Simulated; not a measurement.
# Ca4Ag4Mg4, r2SCAN: a self-consistent calculation at fixed positions

Program: an electronic-structure code (development build), plane waves with its own PAW datasets. The cell is a known structure type with other elements put in, then strained and with its atoms displaced. It was generated, and needn't be a real material.

## Input

Lengths are in Å, energies in eV and positions fractional. Keys for the starting density, mixing and convergence are left out.

```yaml
crystal:
  lattice:
    - [7.642223, -0.143845, -0.069723]
    - [-0.085193, 4.499977, -0.033139]
    - [-0.077555, -0.06224, 8.431207]
  atoms:
    - { symbol: Ca, position: [0.046494, 0.252074, 0.701791] }
    - { symbol: Ca, position: [0.479624, 0.700561, 0.240785] }
    - { symbol: Ca, position: [0.562493, 0.143636, 0.824442] }
    - { symbol: Ca, position: [0.974345, 0.79801, 0.31629] }
    - { symbol: Ag, position: [0.255935, 0.227782, 0.388304] }
    - { symbol: Ag, position: [0.276472, 0.748255, 0.871611] }
    - { symbol: Ag, position: [0.758748, 0.274556, 0.114734] }
    - { symbol: Ag, position: [0.706457, 0.773786, 0.63243] }
    - { symbol: Mg, position: [0.196415, 0.253008, 0.078372] }
    - { symbol: Mg, position: [0.342269, 0.748725, 0.564852] }
    - { symbol: Mg, position: [0.627084, 0.244174, 0.465798] }
    - { symbol: Mg, position: [0.872974, 0.737685, 0.901803] }
kpoints:
  mp_grid: { grid: [3, 4, 2], shift: [0.5, 0.0, 0.5] }
magnetization:
  spin_polarized: false
scf:
  occupations: { method: gaussian, width: 0.0611 }
  lower_state_search: "off"
hamiltonian:
  pseudopotentials: { kind: paw }
  xc: r2scan
basis:
  ecutwfc: 500
```

## Result

- Free energy: -45409.4077 eV per cell, -3784.1173 eV per atom (its zero depends on the PAW datasets)
- Energy extrapolated to zero smearing: -45409.4052 eV per cell
- Valence electrons: 156
- k-points at the start of the run: 12
- Spin: not polarised

Electrons near each atom are the smooth valence density's integral over a sphere (radii in Å: Ca 1.40, Ag 1.40, Mg 1.40). The spheres may overlap, only waves up to 11 Å⁻¹ are summed, and the values aren't ionic charges.

| Atom | Electrons |
|---|---|
| Ca 1 | 8.40 |
| Ca 2 | 8.44 |
| Ca 3 | 8.55 |
| Ca 4 | 8.37 |
| Ag 5 | 18.22 |
| Ag 6 | 18.14 |
| Ag 7 | 18.07 |
| Ag 8 | 18.24 |
| Mg 9 | 8.91 |
| Mg 10 | 9.08 |
| Mg 11 | 9.01 |
| Mg 12 | 8.96 |

Long-wave Fourier components of the smooth valence density, as its integral over the cell times exp(-iG·r), in electrons:

| h k l | d, Å | Re | Im |
|---|---|---|---|
| 0 0 1 | 8.429 | -3.50 | 4.94 |
| 1 0 0 | 7.637 | -9.23 | -2.54 |
| 1 0 -1 | 5.713 | 14.4 | 5.60 |
| 1 0 1 | 5.608 | 7.48 | 0.47 |
| 0 1 0 | 4.497 | 5.78 | 1.01 |
| 0 0 2 | 4.215 | 0.75 | 4.41 |
| 0 1 -1 | 3.993 | 25.8 | -7.46 |
| 0 1 1 | 3.943 | -35.2 | 3.12 |
| 1 -1 0 | 3.941 | -0.93 | 4.32 |
| 2 0 0 | 3.819 | -42.3 | -2.44 |
| 1 1 0 | 3.812 | -1.73 | -4.01 |
| 1 0 -2 | 3.720 | -38.0 | -3.74 |
| 1 0 2 | 3.661 | 30.5 | -1.55 |
| 1 -1 1 | 3.575 | -30.6 | -12.1 |

This state isn't known to be the ground state.
